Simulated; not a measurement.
# Cu2Ca2Pb3, PBE: a self-consistent calculation at fixed positions

Program: an electronic-structure code (development build), plane waves with its own PAW datasets. The cell is a crystal's, with a point defect. It was generated, and needn't be a real material.

## Input

Lengths are in Å, energies in eV and positions fractional. Keys for the starting density, mixing and convergence are left out.

```yaml
crystal:
  lattice:
    - [4.653729, 0.003254, -0.010208]
    - [2.322953, -5.652712, 0.066783]
    - [0.017119, 0.100278, -7.812929]
  atoms:
    - { symbol: Cu, position: [0.745408, 0.473021, 0.76111] }
    - { symbol: Cu, position: [0.258316, 0.53811, 0.262324] }
    - { symbol: Ca, position: [0.057046, 0.871709, 0.72897] }
    - { symbol: Ca, position: [0.006154, 0.090417, 0.254966] }
    - { symbol: Pb, position: [0.404957, 0.262483, 0.971656] }
    - { symbol: Pb, position: [0.651307, 0.729142, 0.469508] }
    - { symbol: Pb, position: [0.35554, 0.310392, 0.55509] }
kpoints:
  mp_grid: { grid: [4, 3, 3], shift: [0.0, 0.0, 0.5] }
magnetization:
  spin_polarized: false
scf:
  occupations: { method: gaussian, width: 0.2553 }
  lower_state_search: "off"
hamiltonian:
  pseudopotentials: { kind: paw }
  xc: pbe
basis:
  ecutwfc: 420
```

## Result

- Free energy: -52603.5530 eV per cell, -7514.7933 eV per atom (its zero depends on the PAW datasets)
- Energy extrapolated to zero smearing: -52603.4967 eV per cell
- Valence electrons: 100
- k-points at the start of the run: 19
- Spin: not polarised

Electrons near each atom are the smooth valence density's integral over a sphere (radii in Å: Cu 1.40, Ca 1.40, Pb 1.40). The spheres may overlap, only waves up to 11 Å⁻¹ are summed, and the values aren't ionic charges.

| Atom | Electrons |
|---|---|
| Cu 1 | 18.27 |
| Cu 2 | 18.31 |
| Ca 3 | 8.37 |
| Ca 4 | 8.33 |
| Pb 5 | 12.03 |
| Pb 6 | 12.10 |
| Pb 7 | 12.09 |

Long-wave Fourier components of the smooth valence density, as its integral over the cell times exp(-iG·r), in electrons:

| h k l | d, Å | Re | Im |
|---|---|---|---|
| 0 0 1 | 7.811 | -13.4 | 4.04 |
| 0 1 0 | 5.653 | -28.6 | -7.98 |
| 0 1 -1 | 4.636 | -1.36 | -9.91 |
| 0 1 1 | 4.525 | 8.01 | -14.8 |
| 1 0 0 | 4.305 | -8.03 | -8.08 |
| 1 1 0 | 4.301 | 2.73 | 9.14 |
| 0 0 2 | 3.905 | -20.1 | 4.13 |
| 1 0 1 | 3.793 | -22.9 | -5.27 |
| 1 1 -1 | 3.777 | -13.6 | 6.01 |
| 1 1 1 | 3.759 | 24.2 | 1.94 |
| 1 0 -1 | 3.749 | 26.9 | -0.58 |
| 0 1 -2 | 3.252 | 20.2 | -4.18 |
| 0 1 2 | 3.175 | 12.7 | -11.4 |
| 1 -1 0 | 2.931 | 20.2 | -6.59 |

This state isn't known to be the ground state.
